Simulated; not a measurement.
# In2Sm2O4, PBE: a self-consistent calculation at fixed positions

Program: an electronic-structure code (development build), plane waves with its own PAW datasets. The cell is a known structure type with other elements put in, then strained and with its atoms displaced. It was generated, and needn't be a real material.

## Input

Lengths are in Å, energies in eV and positions fractional. Keys for the starting density, mixing and convergence are left out.

```yaml
crystal:
  lattice:
    - [-0.119223, 4.860054, 0.049454]
    - [4.824806, -0.119223, -0.24282]
    - [2.612029, 2.317618, -5.393106]
  atoms:
    - { symbol: In, position: [0.042432, 0.986515, 0.998654] }
    - { symbol: In, position: [0.766973, 0.314195, 0.510926] }
    - { symbol: Sm, position: [0.513297, 0.474567, 0.981422] }
    - { symbol: Sm, position: [0.253449, 0.763581, 0.516619] }
    - { symbol: O, position: [0.283254, 0.265427, 0.461082] }
    - { symbol: O, position: [0.013826, 0.523777, 0.972027] }
    - { symbol: O, position: [0.469676, 0.976058, 0.066492] }
    - { symbol: O, position: [0.723632, 0.764495, 0.472024] }
kpoints:
  mp_grid: { grid: [4, 4, 4], shift: [0.5, 0.0, 0.0] }
magnetization:
  spin_polarized: false
scf:
  occupations: { method: fermi_dirac }
  lower_state_search: "off"
hamiltonian:
  pseudopotentials: { kind: paw }
  xc: pbe
basis:
  ecutwfc: 420
```

## Result

- Free energy: -29950.2410 eV per cell, -3743.7801 eV per atom (its zero depends on the PAW datasets)
- Energy extrapolated to zero smearing: -29949.4911 eV per cell
- Valence electrons: 82
- k-points at the start of the run: 32
- Spin: not polarised

Electrons near each atom are the smooth valence density's integral over a sphere (radii in Å: In 1.40, Sm 1.40, O 0.95). The spheres may overlap, only waves up to 11 Å⁻¹ are summed, and the values aren't ionic charges.

| Atom | Electrons |
|---|---|
| In 1 | 11.46 |
| In 2 | 11.52 |
| Sm 3 | 13.81 |
| Sm 4 | 13.88 |
| O 5 | 5.60 |
| O 6 | 5.61 |
| O 7 | 5.64 |
| O 8 | 5.65 |

Long-wave Fourier components of the smooth valence density, as its integral over the cell times exp(-iG·r), in electrons:

| h k l | d, Å | Re | Im |
|---|---|---|---|
| 0 0 1 | 5.276 | -0.34 | 0.08 |
| 0 1 1 | 4.543 | 0.33 | -6.63 |
| 1 0 0 | 4.439 | -3.27 | -4.93 |
| 1 0 1 | 4.383 | -0.68 | 1.03 |
| 0 1 0 | 4.218 | -4.38 | 2.94 |
| 1 -1 0 | 3.499 | -0.61 | -8.14 |
| 1 1 1 | 3.336 | 1.08 | 8.47 |
| 1 -1 -1 | 3.035 | 13.9 | -1.88 |
| 0 1 2 | 2.981 | -2.22 | -4.28 |
| 1 1 2 | 2.895 | 12.5 | -6.67 |
| 1 0 -1 | 2.871 | 0.38 | -3.40 |
| 1 0 2 | 2.826 | -1.49 | -0.69 |
| 1 -1 1 | 2.810 | 13.5 | -3.97 |
| 1 1 0 | 2.750 | 12.4 | -4.34 |

This state isn't known to be the ground state.
